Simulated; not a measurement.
# Si2Cu2Lu2, PBE0: a self-consistent calculation at fixed positions

Program: an electronic-structure code (development build), plane waves with its own PAW datasets. The cell matches entry 1542222 of the Crystallography Open Database, at 1.048 times its volume per atom.

## Input

Lengths are in Å, energies in eV and positions fractional. Keys for the starting density, mixing and convergence are left out.

```yaml
crystal:
  lattice:
    - [2.097788, 3.633471, 0.0]
    - [-2.097788, 3.633471, 0.0]
    - [0.0, 0.0, 7.151783]
  atoms:
    - { symbol: Si, position: [0.3333, 0.3334, 0.75], spin: 0.0 }
    - { symbol: Si, position: [0.6666, 0.6667, 0.25], spin: 0.0 }
    - { symbol: Cu, position: [0.3333, 0.3334, 0.25], spin: 1.0 }
    - { symbol: Cu, position: [0.6666, 0.6667, 0.75], spin: -1.0 }
    - { symbol: Lu, position: [0.0, 0.0, 0.0], spin: 0.0 }
    - { symbol: Lu, position: [0.0, 0.0, 0.5], spin: 0.0 }
kpoints:
  mp_grid: { grid: [5, 5, 3], shift: [0, 0, 0] }
magnetization:
  spin_polarized: true
scf:
  occupations: { method: gaussian, width: 0.1449 }
hamiltonian:
  pseudopotentials: { kind: paw }
  xc: pbe0
basis:
  ecutwfc: 420
```

## Result

- Free energy: -43985.2947 eV per cell, -7330.8825 eV per atom (its zero depends on the PAW datasets)
- Energy extrapolated to zero smearing: -43985.2922 eV per cell
- Valence electrons: 96
- k-points at the start of the run: 26
- Spin: collinear, with every site's spin moment under 0.01 μB

Electrons near each atom are the smooth valence density's integral over a sphere (radii in Å: Si 1.40, Cu 1.40, Lu 1.40). The spheres may overlap, only waves up to 11 Å⁻¹ are summed, and the values aren't ionic charges.

| Atom | Electrons |
|---|---|
| Si 1 | 3.52 |
| Si 2 | 3.52 |
| Cu 3 | 18.84 |
| Cu 4 | 18.84 |
| Lu 5 | 22.83 |
| Lu 6 | 22.83 |

Long-wave Fourier components of the smooth valence density, as its integral over the cell times exp(-iG·r), in electrons:

| h k l | d, Å | Re | Im |
|---|---|---|---|
| 0 1 0 | 3.634 | 20.3 | 0.01 |
| 1 0 0 | 3.634 | 20.3 | -0.01 |
| 1 1 0 | 3.634 | 20.3 | 0.00 |
| 0 0 2 | 3.576 | 2.90 | 0.00 |
| 0 1 1 | 3.239 | -23.8 | 0.01 |
| 0 1 -1 | 3.239 | 23.8 | -0.01 |
| 1 0 1 | 3.239 | -23.8 | -0.01 |
| 1 0 -1 | 3.239 | 23.8 | 0.01 |
| 1 1 1 | 3.239 | 23.8 | 0.00 |
| 1 1 -1 | 3.239 | -23.8 | 0.00 |
| 0 1 2 | 2.549 | 44.8 | 0.00 |
| 0 1 -2 | 2.549 | 44.8 | 0.00 |
| 1 0 2 | 2.549 | 44.8 | 0.00 |
| 1 0 -2 | 2.549 | 44.8 | 0.00 |

This state isn't known to be the ground state.
